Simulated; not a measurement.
# In2Cl2Ir2, PBE with spin-orbit coupling: a self-consistent calculation at fixed positions

Program: an electronic-structure code (development build), plane waves with its own PAW datasets. The cell is a known structure type with other elements put in, at an estimated volume. It was generated, and needn't be a real material.

## Input

Lengths are in Å, energies in eV and positions fractional. Keys for the starting density, mixing and convergence are left out.

```yaml
crystal:
  lattice:
    - [4.210457, 0.0, 0.0]
    - [0.0, 3.675796, 0.0]
    - [0.0, 0.0, 8.810771]
  atoms:
    - { symbol: In, position: [0.0, 0.5, 0.1148] }
    - { symbol: In, position: [0.5, 0.0, 0.8852] }
    - { symbol: Cl, position: [0.0, 0.0, 0.3279] }
    - { symbol: Cl, position: [0.5, 0.5, 0.6721] }
    - { symbol: Ir, position: [0.0, 0.0, 0.9542], spin: 1, spin_axis: [0.0, 0.0, 1.0] }
    - { symbol: Ir, position: [0.5, 0.5, 0.0458], spin: 1, spin_axis: [0.0, 0.0, 1.0] }
kpoints:
  mp_grid: { grid: [4, 5, 2], shift: [0.0, 0.0, 0.5] }
magnetization:
  noncollinear: true
  spin_orbit: true
scf:
  occupations: { method: cold, width: 0.2769 }
hamiltonian:
  pseudopotentials: { kind: paw_fr }
  xc: pbe
basis:
  ecutwfc: 420
```

## Result

- Free energy: -37281.2663 eV per cell, -6213.5444 eV per atom (its zero depends on the PAW datasets)
- Energy extrapolated to zero smearing: -37281.2745 eV per cell
- Valence electrons: 74
- k-points at the start of the run: 9
- Spin: spinor wavefunctions, with every site's spin moment under 0.01 μB

Electrons near each atom are the smooth valence density's integral over a sphere (radii in Å: In 1.40, Cl 1.28, Ir 1.40). The spheres may overlap, only waves up to 11 Å⁻¹ are summed, and the values aren't ionic charges.

| Atom | Electrons |
|---|---|
| In 1 | 12.92 |
| In 2 | 12.92 |
| Cl 3 | 6.15 |
| Cl 4 | 6.15 |
| Ir 5 | 16.93 |
| Ir 6 | 16.93 |

Long-wave Fourier components of the smooth valence density, as its integral over the cell times exp(-iG·r), in electrons:

| h k l | d, Å | Re | Im |
|---|---|---|---|
| 0 0 1 | 8.811 | 42.3 | 0.00 |
| 0 0 2 | 4.405 | 19.1 | 0.00 |
| 1 0 1 | 3.799 | 0.00 | -13.0 |
| 1 0 -1 | 3.799 | 0.00 | 13.0 |
| 0 1 1 | 3.392 | 0.00 | 9.93 |
| 0 1 -1 | 3.392 | 0.00 | -9.93 |
| 1 0 2 | 3.044 | 0.00 | 1.60 |
| 1 0 -2 | 3.044 | 0.00 | -1.60 |
| 0 0 3 | 2.937 | 11.5 | 0.00 |
| 0 1 2 | 2.822 | 0.00 | 29.7 |
| 0 1 -2 | 2.822 | 0.00 | -29.7 |
| 1 1 0 | 2.769 | 10.7 | 0.00 |
| 1 -1 0 | 2.769 | 10.7 | 0.00 |
| 1 1 1 | 2.642 | 4.16 | 0.00 |

This state isn't known to be the ground state.
